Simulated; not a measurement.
# Zr2S2, r2SCAN: a self-consistent calculation at fixed positions

Program: an electronic-structure code (development build), plane waves with its own PAW datasets. The cell is disordered. It was generated, and needn't be a real material.

## Input

Lengths are in Å, energies in eV and positions fractional. Keys for the starting density, mixing and convergence are left out.

```yaml
crystal:
  lattice:
    - [3.851611, -0.088494, -0.848598]
    - [0.094406, 4.498873, -0.679795]
    - [-0.239029, -0.876388, 4.895579]
  atoms:
    - { symbol: Zr, position: [0.735044, 0.225522, 0.975843] }
    - { symbol: Zr, position: [0.284776, 0.010447, 0.379164] }
    - { symbol: S, position: [0.732963, 0.517437, 0.52833] }
    - { symbol: S, position: [0.248237, 0.608227, 0.858432] }
kpoints:
  mp_grid: { grid: [5, 4, 4], shift: [0.5, 0.0, 0.5] }
magnetization:
  spin_polarized: false
scf:
  occupations: { method: fermi_dirac, width: 0.0227 }
  lower_state_search: "off"
hamiltonian:
  pseudopotentials: { kind: paw }
  xc: r2scan
basis:
  ecutwfc: 500
```

## Result

- Free energy: -10202.7171 eV per cell, -2550.6793 eV per atom (its zero depends on the PAW datasets)
- Energy extrapolated to zero smearing: -10202.7148 eV per cell
- Valence electrons: 36
- k-points at the start of the run: 40
- Spin: not polarised

Electrons near each atom are the smooth valence density's integral over a sphere (radii in Å: Zr 1.40, S 1.32). The spheres may overlap, only waves up to 11 Å⁻¹ are summed, and the values aren't ionic charges.

| Atom | Electrons |
|---|---|
| Zr 1 | 10.00 |
| Zr 2 | 10.00 |
| S 3 | 5.48 |
| S 4 | 5.50 |

Long-wave Fourier components of the smooth valence density, as its integral over the cell times exp(-iG·r), in electrons:

| h k l | d, Å | Re | Im |
|---|---|---|---|
| 0 0 1 | 4.554 | 0.81 | -0.66 |
| 0 1 0 | 4.302 | 2.37 | -5.77 |
| 1 0 0 | 3.809 | -2.80 | 0.11 |
| 0 1 -1 | 3.805 | -1.43 | 1.91 |
| 1 0 -1 | 3.384 | 4.41 | 5.39 |
| 1 1 -1 | 2.948 | 12.9 | 5.94 |
| 1 -1 0 | 2.935 | -7.62 | -5.89 |
| 1 1 0 | 2.775 | 5.11 | -4.28 |
| 0 1 1 | 2.717 | -2.55 | -9.36 |
| 1 0 1 | 2.609 | -2.14 | 5.46 |
| 1 -1 1 | 2.493 | -8.87 | 5.03 |
| 1 -1 -1 | 2.442 | -1.16 | 6.91 |
| 0 1 -2 | 2.353 | -1.07 | -7.44 |
| 0 0 2 | 2.277 | 4.89 | 5.84 |

This state isn't known to be the ground state.
